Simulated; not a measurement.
# Ni2F4, r2SCAN0: a self-consistent calculation at fixed positions

Program: an electronic-structure code (development build), plane waves with its own PAW datasets. The cell matches entry 9007538 of the Crystallography Open Database, at 1.034 times its volume per atom.

## Input

Lengths are in Å, energies in eV and positions fractional. Keys for the starting density, mixing and convergence are left out.

```yaml
crystal:
  lattice:
    - [4.702016, 0.0, 0.0]
    - [0.0, 4.702016, 0.0]
    - [0.0, 0.0, 3.11843]
  atoms:
    - { symbol: Ni, position: [0.0, 0.0, 0.0], spin: 2.0 }
    - { symbol: Ni, position: [0.5, 0.5, 0.5], spin: -2.0 }
    - { symbol: F, position: [0.3012, 0.3012, 0.0], spin: 0.0 }
    - { symbol: F, position: [0.1988, 0.8012, 0.5], spin: 0.0 }
    - { symbol: F, position: [0.6988, 0.6988, 0.0], spin: 0.0 }
    - { symbol: F, position: [0.8012, 0.1988, 0.5], spin: 0.0 }
kpoints:
  mp_grid: { grid: [2, 2, 4], shift: [0, 0, 0] }
magnetization:
  spin_polarized: true
scf:
  occupations: { method: fermi_dirac }
hamiltonian:
  pseudopotentials: { kind: paw }
  xc: r2scan0
basis:
  ecutwfc: 500
```

## Result

The hybrid ran on the mesh above. Its free energy and density were then corrected to a 4×4×6 mesh, by adding the change that an r2SCAN run showed between the two meshes.

- Free energy: -14927.2156 eV per cell, -2487.8693 eV per atom (its zero depends on the PAW datasets)
- Valence electrons: 64
- k-points at the start of the run: 9
- Spin: collinear
- Total spin moment of the cell: about 0.0 μB

Electrons near each atom are the smooth valence density's integral over a sphere (radii in Å: Ni 1.38, F 0.96). The spheres may overlap, only waves up to 11 Å⁻¹ are summed, and the values aren't ionic charges. The spin moments are the program's own, from other spheres that don't overlap.

| Atom | Electrons | Spin moment, μB |
|---|---|---|
| Ni 1 | 17.40 | 1.79 |
| Ni 2 | 17.40 | -1.79 |
| F 3 | 6.80 | -0.03 |
| F 4 | 6.80 | 0.03 |
| F 5 | 6.80 | -0.03 |
| F 6 | 6.80 | 0.03 |

Long-wave Fourier components of the smooth valence density, as its integral over the cell times exp(-iG·r), in electrons:

| h k l | d, Å | Re | Im |
|---|---|---|---|
| 1 1 0 | 3.325 | 30.2 | 0.00 |
| 1 -1 0 | 3.325 | 30.2 | 0.00 |
| 0 1 1 | 2.599 | 18.6 | 0.00 |
| 0 1 -1 | 2.599 | 18.6 | 0.00 |
| 1 0 1 | 2.599 | 18.6 | 0.00 |
| 1 0 -1 | 2.599 | 18.6 | 0.00 |
| 0 2 0 | 2.351 | 8.64 | 0.00 |
| 2 0 0 | 2.351 | 8.64 | 0.00 |
| 1 1 1 | 2.275 | -16.4 | 0.00 |
| 1 1 -1 | 2.275 | -16.4 | 0.00 |
| 1 -1 1 | 2.275 | 16.4 | 0.00 |
| 1 -1 -1 | 2.275 | 16.4 | 0.00 |
| 1 2 0 | 2.103 | 9.64 | 0.00 |
| 1 -2 0 | 2.103 | -9.64 | 0.00 |

This state isn't known to be the ground state.
